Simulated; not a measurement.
# Eu12Pb4F4, a composed functional: a self-consistent calculation at fixed positions

Program: an electronic-structure code (development build), plane waves with its own PAW datasets. The cell is a slab in vacuum. It was generated, and needn't be a real material.

## Input

Lengths are in Å, energies in eV and positions fractional. Keys for the starting density, mixing and convergence are left out.

```yaml
crystal:
  lattice:
    - [5.196103, 0.0, 0.0]
    - [0.107525, -5.181312, 0.0]
    - [0.0, 0.0, 35.18176944]
  atoms:
    - { symbol: Eu, position: [0.045899, 0.50266, 0.24764582] }
    - { symbol: Eu, position: [0.032942, 0.505151, 0.38480858] }
    - { symbol: Eu, position: [0.053737, 0.61333, 0.53510216] }
    - { symbol: Eu, position: [0.076044, 0.550994, 0.69030387] }
    - { symbol: Eu, position: [3.2e-05, 0.012659, 0.32380768] }
    - { symbol: Eu, position: [0.004205, 0.049592, 0.4654682] }
    - { symbol: Eu, position: [0.066704, 0.050482, 0.60381596] }
    - { symbol: Eu, position: [0.060457, 0.060383, 0.75589201] }
    - { symbol: Eu, position: [0.493743, 0.009861, 0.24228484] }
    - { symbol: Eu, position: [0.572162, 0.037598, 0.38777063] }
    - { symbol: Eu, position: [0.526788, 0.049566, 0.52961735] }
    - { symbol: Eu, position: [0.562917, 0.032794, 0.69250846] }
    - { symbol: Pb, position: [0.491, 0.543554, 0.31265457] }
    - { symbol: Pb, position: [0.453754, 0.571557, 0.46260015] }
    - { symbol: Pb, position: [0.492295, 0.560145, 0.62079194] }
    - { symbol: Pb, position: [0.603422, 0.519737, 0.7583976] }
    - { symbol: F, position: [0.000523, 0.03731, 0.2416024] }
    - { symbol: F, position: [0.040279, 0.042839, 0.3897854] }
    - { symbol: F, position: [0.103346, 0.031042, 0.53904945] }
    - { symbol: F, position: [0.036402, 0.111667, 0.68699563] }
kpoints:
  mp_grid: { grid: [4, 4, 1], shift: [0.0, 0.5, 0.0] }
magnetization:
  spin_polarized: false
scf:
  occupations: { method: fermi_dirac, width: 0.0408 }
  lower_state_search: "off"
hamiltonian:
  pseudopotentials: { kind: paw }
  xc: { exchange: slater, correlation: pbe }
efield:
  axis: 3
  dipole_correction: true
basis:
  ecutwfc: 420
```

## Result

- Free energy: -151005.0478 eV per cell, -7550.2524 eV per atom (its zero depends on the PAW datasets)
- Energy extrapolated to zero smearing: -151003.6702 eV per cell
- Valence electrons: 288
- k-points at the start of the run: 8
- Spin: not polarised

Electrons near each atom are the smooth valence density's integral over a sphere (radii in Å: Eu 1.40, Pb 1.40, F 0.96). The spheres may overlap, only waves up to 11 Å⁻¹ are summed, and the values aren't ionic charges.

| Atom | Electrons |
|---|---|
| Eu 1 | 14.75 |
| Eu 2 | 14.78 |
| Eu 3 | 14.86 |
| Eu 4 | 14.78 |
| Eu 5 | 14.82 |
| Eu 6 | 14.77 |
| Eu 7 | 14.75 |
| Eu 8 | 14.74 |
| Eu 9 | 14.72 |
| Eu 10 | 14.78 |
| Eu 11 | 14.82 |
| Eu 12 | 14.74 |
| Pb 13 | 12.02 |
| Pb 14 | 12.02 |
| Pb 15 | 11.99 |
| Pb 16 | 12.02 |
| F 17 | 6.62 |
| F 18 | 6.66 |
| F 19 | 6.72 |
| F 20 | 6.64 |

Long-wave Fourier components of the smooth valence density, as its integral over the cell times exp(-iG·r), in electrons:

| h k l | d, Å | Re | Im |
|---|---|---|---|
| 0 0 1 | 35.182 | -149 | -5.08 |
| 0 0 2 | 17.591 | -44.4 | 2.42 |
| 0 0 3 | 11.727 | 36.7 | -2.88 |
| 0 0 4 | 8.795 | 44.5 | 6.18 |
| 0 0 5 | 7.036 | -16.7 | 7.45 |
| 0 0 6 | 5.864 | -27.0 | -32.2 |
| 1 0 0 | 5.195 | 33.1 | -19.8 |
| 0 1 0 | 5.181 | 35.3 | -6.58 |
| 1 0 1 | 5.139 | -17.6 | 11.4 |
| 1 0 -1 | 5.139 | -19.3 | 16.9 |
| 0 1 1 | 5.126 | -20.0 | -3.77 |
| 0 1 -1 | 5.126 | -23.8 | 3.24 |
| 0 0 7 | 5.026 | -11.5 | 31.2 |
| 1 0 2 | 4.982 | -14.2 | -1.78 |

This state isn't known to be the ground state.
